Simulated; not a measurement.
# NiOH, a composed functional: a self-consistent calculation at fixed positions

Program: an electronic-structure code (development build), plane waves with its own PAW datasets. The system is an isolated atom, molecule or cluster in a periodic box.

## Input

Lengths are in Å, energies in eV and positions fractional. Keys for the starting density, mixing and convergence are left out.

```yaml
crystal:
  lattice:
    - [11.460118, 0.0, 0.0]
    - [0.0, 11.460118, 0.0]
    - [0.0, 0.0, 11.460118]
  atoms:
    - { symbol: Ni, position: [0.5, 0.5, 0.5] }
    - { symbol: O, position: [0.621891945, 0.5, 0.584560163] }
    - { symbol: H, position: [0.388432294, 0.5, 0.577397922] }
kpoints:
  mp_grid: { grid: [1, 1, 1], shift: [0.0, 0.0, 0.0] }
magnetization:
  spin_polarized: false
scf:
  occupations: { method: gaussian, width: 0.0196 }
  lower_state_search: "off"
hamiltonian:
  pseudopotentials: { kind: paw }
  xc:
    exchange: { pbe: { weight: 1.0, kappa: 1.016, mu: 0.1994 } }
    correlation: lyp
basis:
  ecutwfc: 420
```

## Result

- Free energy: -6411.6239 eV per cell, -2137.2080 eV per atom (its zero depends on the PAW datasets)
- Energy extrapolated to zero smearing: -6411.6184 eV per cell
- Valence electrons: 25
- k-points at the start of the run: 1
- Spin: not polarised

Electrons near each atom are the smooth valence density's integral over a sphere (radii in Å: Ni 1.38, O 0.95, H 0.66). The spheres may overlap, only waves up to 11 Å⁻¹ are summed, and the values aren't ionic charges.

| Atom | Electrons |
|---|---|
| Ni 1 | 17.76 |
| O 2 | 5.40 |
| H 3 | 0.61 |

Long-wave Fourier components of the smooth valence density, as its integral over the cell times exp(-iG·r), in electrons:

| h k l | d, Å | Re | Im |
|---|---|---|---|
| 0 0 1 | 11.460 | -23.4 | 3.67 |
| 0 1 0 | 11.460 | -24.4 | 0.00 |
| 1 0 0 | 11.460 | -22.5 | 3.64 |
| 0 1 1 | 8.104 | 22.9 | -3.56 |
| 0 1 -1 | 8.104 | 22.9 | 3.56 |
| 1 0 1 | 8.104 | 19.5 | -5.65 |
| 1 0 -1 | 8.104 | 23.0 | -0.41 |
| 1 1 0 | 8.104 | 21.9 | -3.55 |
| 1 -1 0 | 8.104 | 21.9 | -3.55 |
| 1 1 1 | 6.617 | -19.0 | 5.50 |
| 1 1 -1 | 6.617 | -22.5 | 0.41 |
| 1 -1 1 | 6.617 | -19.0 | 5.50 |
| 1 -1 -1 | 6.617 | -22.5 | 0.41 |
| 0 0 2 | 5.730 | 19.5 | -5.81 |

This state isn't known to be the ground state.
